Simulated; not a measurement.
# NaFeO2, a composed functional: a self-consistent calculation at fixed positions

Program: an electronic-structure code (development build), plane waves with its own PAW datasets. The cell matches entry 1010644 of the Crystallography Open Database, at 1.039 times its volume per atom.

## Input

Lengths are in Å, energies in eV and positions fractional. Keys for the starting density, mixing and convergence are left out.

```yaml
crystal:
  lattice:
    - [5.66126184, 0.0, 0.0]
    - [4.83577087, 2.94366373, 0.0]
    - [4.83577087, 1.35608995, 2.61269766]
  atoms:
    - { symbol: Na, position: [0.0, 0.0, 0.0] }
    - { symbol: Fe, position: [0.5, 0.5, 0.5], spin: 4.0 }
    - { symbol: O, position: [0.222, 0.222, 0.222] }
    - { symbol: O, position: [0.778, 0.778, 0.778] }
kpoints:
  mp_grid: { grid: [7, 7, 7], shift: [0, 0, 0] }
magnetization:
  spin_polarized: true
scf:
  occupations: { method: fermi_dirac, width: 0.1032 }
hamiltonian:
  pseudopotentials: { kind: paw }
  xc: { preset: r2scan0, exx: 0.069 }
basis:
  ecutwfc: 500
```

## Result

- Free energy: -7112.1219 eV per cell, -1778.0305 eV per atom (its zero depends on the PAW datasets)
- Energy extrapolated to zero smearing: -7112.1218 eV per cell
- Valence electrons: 37
- k-points at the start of the run: 44
- Spin: collinear
- Total spin moment of the cell: about 5.0 μB

Electrons near each atom are the smooth valence density's integral over a sphere (radii in Å: Na 1.40, Fe 1.40, O 0.95). The spheres may overlap, only waves up to 11 Å⁻¹ are summed, and the values aren't ionic charges. The spin moments are the program's own, from other spheres that don't overlap.

| Atom | Electrons | Spin moment, μB |
|---|---|---|
| Na 1 | 8.35 | 0.01 |
| Fe 2 | 16.13 | 3.96 |
| O 3 | 5.80 | 0.33 |
| O 4 | 5.80 | 0.33 |

Long-wave Fourier components of the smooth valence density, as its integral over the cell times exp(-iG·r), in electrons:

| h k l | d, Å | Re | Im |
|---|---|---|---|
| 1 1 1 | 5.379 | -11.7 | 0.00 |
| 2 2 2 | 2.689 | 12.6 | 0.00 |
| 0 0 1 | 2.613 | -2.55 | 0.00 |
| 0 1 0 | 2.613 | -2.55 | 0.00 |
| 1 0 0 | 2.613 | -2.55 | 0.00 |
| 1 0 1 | 2.516 | 8.69 | 0.00 |
| 1 1 0 | 2.516 | 8.69 | 0.00 |
| 0 1 1 | 2.516 | 8.69 | 0.00 |
| 1 1 2 | 2.213 | 20.2 | 0.00 |
| 1 2 1 | 2.213 | 20.2 | 0.00 |
| 2 1 1 | 2.213 | 20.2 | 0.00 |
| 2 1 2 | 2.047 | 1.71 | 0.00 |
| 2 2 1 | 2.047 | 1.71 | 0.00 |
| 1 2 2 | 2.047 | 1.71 | 0.00 |

This state isn't known to be the ground state. A hybrid can settle in a wrong state on a partly filled d or f shell, so these values are doubtful.
